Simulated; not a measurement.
# BBe, a composed functional: a self-consistent calculation at fixed positions

Program: an electronic-structure code (development build), plane waves with its own PAW datasets. The cell is a known structure type with other elements put in, at an estimated volume. It was generated, and needn't be a real material.

## Input

Lengths are in Å, energies in eV and positions fractional. Keys for the starting density, mixing and convergence are left out.

```yaml
crystal:
  lattice:
    - [0.0, 1.955287, 1.955287]
    - [1.955287, 0.0, 1.955287]
    - [1.955287, 1.955287, 0.0]
  atoms:
    - { symbol: B, position: [0.0, 0.0, 0.0] }
    - { symbol: Be, position: [0.25, 0.25, 0.25] }
kpoints:
  mp_grid: { grid: [5, 5, 5], shift: [0, 0, 0] }
magnetization:
  spin_polarized: false
scf:
  occupations: { method: fermi_dirac }
hamiltonian:
  pseudopotentials: { kind: paw }
  xc:
    exchange: pbe
    correlation: pbe
    exx: { coeff: 0.212, omega: 0.334 }
basis:
  ecutwfc: 420
```

## Result

The hybrid ran on the mesh above. Its free energy and density were then corrected to a 8×8×8 mesh, by adding the change that a PBE run showed between the two meshes.

- Free energy: -244.2541 eV per cell, -122.1271 eV per atom (its zero depends on the PAW datasets)
- Valence electrons: 5
- k-points at the start of the run: 10
- Spin: not polarised

Electrons near each atom are the smooth valence density's integral over a sphere (radii in Å: B 1.15, Be 1.31). The spheres may overlap, only waves up to 11 Å⁻¹ are summed, and the values aren't ionic charges.

| Atom | Electrons |
|---|---|
| B 1 | 3.06 |
| Be 2 | 3.33 |

Long-wave Fourier components of the smooth valence density, as its integral over the cell times exp(-iG·r), in electrons:

| h k l | d, Å | Re | Im |
|---|---|---|---|
| 0 0 1 | 2.258 | 0.74 | -0.22 |
| 0 1 0 | 2.258 | 0.74 | -0.22 |
| 1 0 0 | 2.258 | 0.74 | -0.22 |
| 1 1 1 | 2.258 | 0.74 | 0.22 |
| 0 1 1 | 1.955 | 0.37 | 0.00 |
| 1 0 1 | 1.955 | 0.37 | 0.00 |
| 1 1 0 | 1.955 | 0.37 | 0.00 |
| 0 1 -1 | 1.383 | -0.06 | 0.00 |
| 1 0 -1 | 1.383 | -0.06 | 0.00 |
| 1 1 2 | 1.383 | -0.06 | 0.00 |
| 1 2 1 | 1.383 | -0.06 | 0.00 |
| 1 -1 0 | 1.383 | -0.06 | 0.00 |
| 2 1 1 | 1.383 | -0.06 | 0.00 |
| 0 1 2 | 1.179 | -0.07 | -0.07 |

This state isn't known to be the ground state.
